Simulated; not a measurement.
# N2Cu2, PBEsol: a self-consistent calculation at fixed positions

Program: an electronic-structure code (development build), plane waves with its own PAW datasets. The cell is a known structure type with other elements put in, at an estimated volume. It was generated, and needn't be a real material.

## Input

Lengths are in Å, energies in eV and positions fractional. Keys for the starting density, mixing and convergence are left out.

```yaml
crystal:
  lattice:
    - [2.82039135, 0.0, 0.0]
    - [-1.41019568, 2.44253302, 0.0]
    - [0.0, 0.0, 5.2643497]
  atoms:
    - { symbol: "N", position: [0.0, 0.0, 0.0] }
    - { symbol: "N", position: [0.0, 0.0, 0.5] }
    - { symbol: Cu, position: [0.3333, 0.6667, 0.25], spin: 1, spin_axis: [1.0, 0.0, 0.0] }
    - { symbol: Cu, position: [0.6666, 0.3333, 0.75], spin: 1, spin_axis: [1.0, 0.0, 0.0] }
kpoints:
  mp_grid: { grid: [7, 7, 4], shift: [0.0, 0.0, 0.0] }
magnetization:
  noncollinear: true
  spin_orbit: false
  spin_spiral: { q: [-0.453, -0.132, -0.118] }
scf:
  occupations: { method: cold, width: 0.2979 }
hamiltonian:
  pseudopotentials: { kind: paw }
  xc: pbesol
basis:
  ecutwfc: 420
```

## Result

- Free energy: -13930.1305 eV per cell, -3482.5326 eV per atom (its zero depends on the PAW datasets)
- Energy extrapolated to zero smearing: -13930.1293 eV per cell
- Valence electrons: 48
- k-points at the start of the run: 99
- Spin: spinor wavefunctions, with every site's spin moment under 0.01 μB

Electrons near each atom are the smooth valence density's integral over a sphere (radii in Å: N 1.02, Cu 1.40). The spheres may overlap, only waves up to 11 Å⁻¹ are summed, and the values aren't ionic charges.

| Atom | Electrons |
|---|---|
| N 1 | 4.69 |
| N 2 | 4.69 |
| Cu 3 | 19.04 |
| Cu 4 | 19.04 |

Long-wave Fourier components of the smooth valence density, as its integral over the cell times exp(-iG·r), in electrons:

| h k l | d, Å | Re | Im |
|---|---|---|---|
| 0 0 2 | 2.632 | -21.2 | 0.00 |
| 0 1 0 | 2.442 | -7.62 | 0.00 |
| 1 0 0 | 2.442 | -7.62 | 0.00 |
| 1 -1 0 | 2.442 | -7.63 | 0.00 |
| 0 1 1 | 2.216 | 21.2 | 0.00 |
| 0 1 -1 | 2.216 | -21.2 | 0.00 |
| 1 0 1 | 2.216 | -21.2 | -0.01 |
| 1 0 -1 | 2.216 | 21.2 | 0.01 |
| 1 -1 1 | 2.216 | 21.2 | 0.01 |
| 1 -1 -1 | 2.216 | -21.2 | -0.01 |
| 0 1 2 | 1.790 | 13.5 | 0.00 |
| 0 1 -2 | 1.790 | 13.5 | 0.00 |
| 1 0 2 | 1.790 | 13.5 | 0.00 |
| 1 0 -2 | 1.790 | 13.5 | 0.00 |

This state isn't known to be the ground state.
